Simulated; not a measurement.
# Lu2GeTeC6, revPBE: a self-consistent calculation at fixed positions

Program: an electronic-structure code (development build), plane waves with its own PAW datasets. The cell is a known structure type with other elements put in, at an estimated volume. It was generated, and needn't be a real material.

## Input

Lengths are in Å, energies in eV and positions fractional. Keys for the starting density, mixing and convergence are left out.

```yaml
crystal:
  lattice:
    - [2.66852, 4.622009, 0.0]
    - [-2.66852, 4.622009, 0.0]
    - [0.0, -3.08134, 5.104512]
  atoms:
    - { symbol: Lu, position: [0.30167, 0.30167, 0.90501] }
    - { symbol: Lu, position: [0.03233, 0.03233, 0.09699] }
    - { symbol: Ge, position: [0.50701, 0.50701, 0.52103] }
    - { symbol: Te, position: [0.82695, 0.82695, 0.48085] }
    - { symbol: C, position: [0.873, 0.617, 0.725] }
    - { symbol: C, position: [0.235, 0.873, 0.725] }
    - { symbol: C, position: [0.617, 0.235, 0.725] }
    - { symbol: C, position: [0.103, 0.455, 0.275] }
    - { symbol: C, position: [0.717, 0.103, 0.275] }
    - { symbol: C, position: [0.455, 0.717, 0.275] }
kpoints:
  mp_grid: { grid: [4, 4, 4], shift: [0.0, 0.0, 0.0] }
magnetization:
  spin_polarized: false
scf:
  occupations: { method: fermi_dirac }
  lower_state_search: "off"
hamiltonian:
  pseudopotentials: { kind: paw }
  xc: revpbe
basis:
  ecutwfc: 420
```

## Result

- Free energy: -42260.7779 eV per cell, -4226.0778 eV per atom (its zero depends on the PAW datasets)
- Energy extrapolated to zero smearing: -42260.6631 eV per cell
- Valence electrons: 104
- k-points at the start of the run: 14
- Spin: not polarised

Electrons near each atom are the smooth valence density's integral over a sphere (radii in Å: Lu 1.40, Ge 1.40, Te 1.40, C 1.06). The spheres may overlap, only waves up to 11 Å⁻¹ are summed, and the values aren't ionic charges.

| Atom | Electrons |
|---|---|
| Lu 1 | 23.37 |
| Lu 2 | 23.42 |
| Ge 3 | 13.97 |
| Te 4 | 15.13 |
| C 5 | 3.80 |
| C 6 | 3.80 |
| C 7 | 3.80 |
| C 8 | 3.81 |
| C 9 | 3.81 |
| C 10 | 3.81 |

Long-wave Fourier components of the smooth valence density, as its integral over the cell times exp(-iG·r), in electrons:

| h k l | d, Å | Re | Im |
|---|---|---|---|
| 0 0 1 | 5.104 | 7.74 | -0.18 |
| 1 1 -1 | 4.425 | 6.72 | 11.0 |
| 0 1 0 | 4.425 | 6.72 | -11.0 |
| 1 0 0 | 4.425 | 6.72 | -11.0 |
| 0 1 -1 | 3.957 | 7.94 | -13.9 |
| 1 0 -1 | 3.957 | 7.94 | -13.9 |
| 1 1 0 | 3.957 | 7.94 | 13.9 |
| 1 1 -2 | 2.948 | 21.9 | 38.2 |
| 0 1 1 | 2.948 | 21.9 | -38.2 |
| 1 0 1 | 2.948 | 21.9 | -38.2 |
| 1 2 -1 | 2.668 | 43.3 | 0.04 |
| 1 -1 0 | 2.668 | 43.3 | 0.04 |
| 2 1 -1 | 2.668 | 43.3 | -0.04 |
| 1 1 1 | 2.553 | -10.2 | -15.9 |

This state isn't known to be the ground state.
